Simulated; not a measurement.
# Os14Ga2, a composed functional: a self-consistent calculation at fixed positions

Program: an electronic-structure code (development build), plane waves with its own PAW datasets. The cell is a known structure type with other elements put in, at an estimated volume. It was generated, and needn't be a real material.

## Input

Lengths are in Å, energies in eV and positions fractional. Keys for the starting density, mixing and convergence are left out.

```yaml
crystal:
  lattice:
    - [4.997855, 2.886707, 0.0]
    - [4.997855, -2.886707, 0.0]
    - [-1.659391, -2.886707, -8.325686]
  atoms:
    - { symbol: Os, position: [0.7385, 0.1823, 0.5562] }
    - { symbol: Os, position: [0.2615, 0.8177, 0.4438] }
    - { symbol: Os, position: [0.5882, 0.4561, 0.1321] }
    - { symbol: Os, position: [0.4118, 0.5439, 0.8679] }
    - { symbol: Os, position: [0.4848, 0.2169, 0.2679] }
    - { symbol: Os, position: [0.5152, 0.7831, 0.7321] }
    - { symbol: Os, position: [0.5148, 0.2022, 0.7316] }
    - { symbol: Os, position: [0.0662, 0.2168, 0.2684] }
    - { symbol: Os, position: [0.4852, 0.7978, 0.2684] }
    - { symbol: Os, position: [0.9338, 0.7832, 0.7316] }
    - { symbol: Ga, position: [0.1107, 0.1949, 0.9158] }
    - { symbol: Ga, position: [0.8893, 0.8051, 0.0842] }
    - { symbol: Os, position: [0.8651, 0.8174, 0.4439] }
    - { symbol: Os, position: [0.7387, 0.5788, 0.5561] }
    - { symbol: Os, position: [0.1349, 0.1826, 0.5561] }
    - { symbol: Os, position: [0.2613, 0.4212, 0.4439] }
kpoints:
  mp_grid: { grid: [4, 4, 2], shift: [0.0, 0.0, 0.0] }
magnetization:
  spin_polarized: false
scf:
  occupations: { method: gaussian, width: 0.0441 }
  lower_state_search: "off"
hamiltonian:
  pseudopotentials: { kind: paw }
  xc: { exchange: rpw86, correlation: pbe }
basis:
  ecutwfc: 420
```

## Result

- Free energy: -168024.9928 eV per cell, -10501.5620 eV per atom (its zero depends on the PAW datasets)
- Energy extrapolated to zero smearing: -168024.9832 eV per cell
- Valence electrons: 250
- k-points at the start of the run: 20
- Spin: not polarised

Electrons near each atom are the smooth valence density's integral over a sphere (radii in Å: Os 1.40, Ga 1.40). The spheres may overlap, only waves up to 11 Å⁻¹ are summed, and the values aren't ionic charges.

| Atom | Electrons |
|---|---|
| Os 1 | 16.84 |
| Os 2 | 16.84 |
| Os 3 | 16.08 |
| Os 4 | 16.08 |
| Os 5 | 16.06 |
| Os 6 | 16.06 |
| Os 7 | 16.06 |
| Os 8 | 16.07 |
| Os 9 | 16.06 |
| Os 10 | 16.07 |
| Ga 11 | 11.71 |
| Ga 12 | 11.71 |
| Os 13 | 16.84 |
| Os 14 | 16.84 |
| Os 15 | 16.84 |
| Os 16 | 16.84 |

Long-wave Fourier components of the smooth valence density, as its integral over the cell times exp(-iG·r), in electrons:

| h k l | d, Å | Re | Im |
|---|---|---|---|
| 0 0 1 | 8.326 | -52.1 | 0.00 |
| 0 1 0 | 4.902 | -0.36 | 0.00 |
| 1 0 -1 | 4.902 | -0.36 | 0.00 |
| 1 1 0 | 4.901 | 0.23 | 0.00 |
| 0 1 1 | 4.642 | -18.3 | 0.00 |
| 1 0 0 | 4.642 | -18.3 | 0.00 |
| 1 1 -1 | 4.639 | 18.3 | 0.00 |
| 0 0 2 | 4.163 | -6.69 | 0.00 |
| 1 1 1 | 3.903 | 2.30 | 0.00 |
| 0 1 -1 | 3.902 | -2.45 | 0.00 |
| 1 0 -2 | 3.902 | -2.44 | 0.00 |
| 0 1 2 | 3.534 | -13.6 | 0.00 |
| 1 0 1 | 3.534 | -13.6 | 0.00 |
| 1 1 -2 | 3.532 | 13.3 | 0.00 |

This state isn't known to be the ground state.
